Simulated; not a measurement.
# O6F2K6C2, r2SCAN: a self-consistent calculation at fixed positions

Program: an electronic-structure code (development build), plane waves with its own PAW datasets. The cell is strained, with displaced atoms. It was generated, and needn't be a real material.

## Input

Lengths are in Å, energies in eV and positions fractional. Keys for the starting density, mixing and convergence are left out.

```yaml
crystal:
  lattice:
    - [3.818888, 2.117164, 5.561079]
    - [-3.712812, 2.092214, 5.498851]
    - [0.03143, -4.372858, 5.594036]
  atoms:
    - { symbol: O, position: [0.929208, 0.75408, 0.568702] }
    - { symbol: O, position: [0.569762, 0.927538, 0.751276] }
    - { symbol: O, position: [0.743815, 0.581743, 0.923085] }
    - { symbol: O, position: [0.080079, 0.262528, 0.421178] }
    - { symbol: O, position: [0.429305, 0.07595, 0.243922] }
    - { symbol: O, position: [0.249807, 0.415521, 0.081318] }
    - { symbol: F, position: [0.000177, 0.002435, 0.006507] }
    - { symbol: F, position: [0.504078, 0.493522, 0.491379] }
    - { symbol: K, position: [0.31822, 0.750881, 0.181122] }
    - { symbol: K, position: [0.187846, 0.318499, 0.739362] }
    - { symbol: K, position: [0.751213, 0.176735, 0.322157] }
    - { symbol: K, position: [0.696903, 0.256314, 0.817206] }
    - { symbol: K, position: [0.818822, 0.687094, 0.245538] }
    - { symbol: K, position: [0.244839, 0.816841, 0.688374] }
    - { symbol: C, position: [0.755896, 0.749098, 0.740478] }
    - { symbol: C, position: [0.252853, 0.246426, 0.25017] }
kpoints:
  mp_grid: { grid: [3, 3, 3], shift: [0.0, 0.0, 0.0] }
magnetization:
  spin_polarized: false
scf:
  occupations: { method: methfessel_paxton, width: 0.0384 }
  lower_state_search: "off"
hamiltonian:
  pseudopotentials: { kind: paw }
  xc: r2scan
basis:
  ecutwfc: 500
```

## Result

- Free energy: -14801.9988 eV per cell, -925.1249 eV per atom (its zero depends on the PAW datasets)
- Energy extrapolated to zero smearing: -14801.9988 eV per cell
- Valence electrons: 112
- k-points at the start of the run: 14
- Spin: not polarised

Electrons near each atom are the smooth valence density's integral over a sphere (radii in Å: O 0.95, F 0.96, K 1.40, C 1.06). The spheres may overlap, only waves up to 11 Å⁻¹ are summed, and the values aren't ionic charges.

| Atom | Electrons |
|---|---|
| O 1 | 5.94 |
| O 2 | 5.84 |
| O 3 | 5.92 |
| O 4 | 5.95 |
| O 5 | 5.93 |
| O 6 | 6.01 |
| F 7 | 6.73 |
| F 8 | 6.73 |
| K 9 | 7.86 |
| K 10 | 7.86 |
| K 11 | 7.86 |
| K 12 | 7.85 |
| K 13 | 7.86 |
| K 14 | 7.84 |
| C 15 | 5.53 |
| C 16 | 5.95 |

Long-wave Fourier components of the smooth valence density, as the integral over the cell of the density times exp(-iG·r), in electrons:

| h k l | d, Å | Re | Im |
|---|---|---|---|
| 1 0 0 | 6.088 | 0.34 | -0.04 |
| 0 0 1 | 6.077 | -0.28 | -0.91 |
| 0 1 0 | 5.999 | 0.20 | -0.36 |
| 1 1 1 | 5.550 | 1.63 | -0.94 |
| 1 0 1 | 5.180 | -2.93 | 0.39 |
| 0 1 1 | 5.127 | -1.78 | 0.52 |
| 1 1 0 | 5.063 | -2.72 | 0.47 |
| 1 -1 0 | 3.765 | 6.66 | -0.05 |
| 1 0 -1 | 3.757 | 5.96 | -0.21 |
| 0 1 -1 | 3.735 | 7.11 | 0.81 |
| 1 1 2 | 3.534 | 26.4 | 2.12 |
| 2 1 1 | 3.517 | 26.0 | 1.36 |
| 1 2 1 | 3.466 | 26.4 | -1.66 |
| 1 -1 -1 | 3.201 | -0.42 | 0.91 |

This state isn't known to be the ground state.
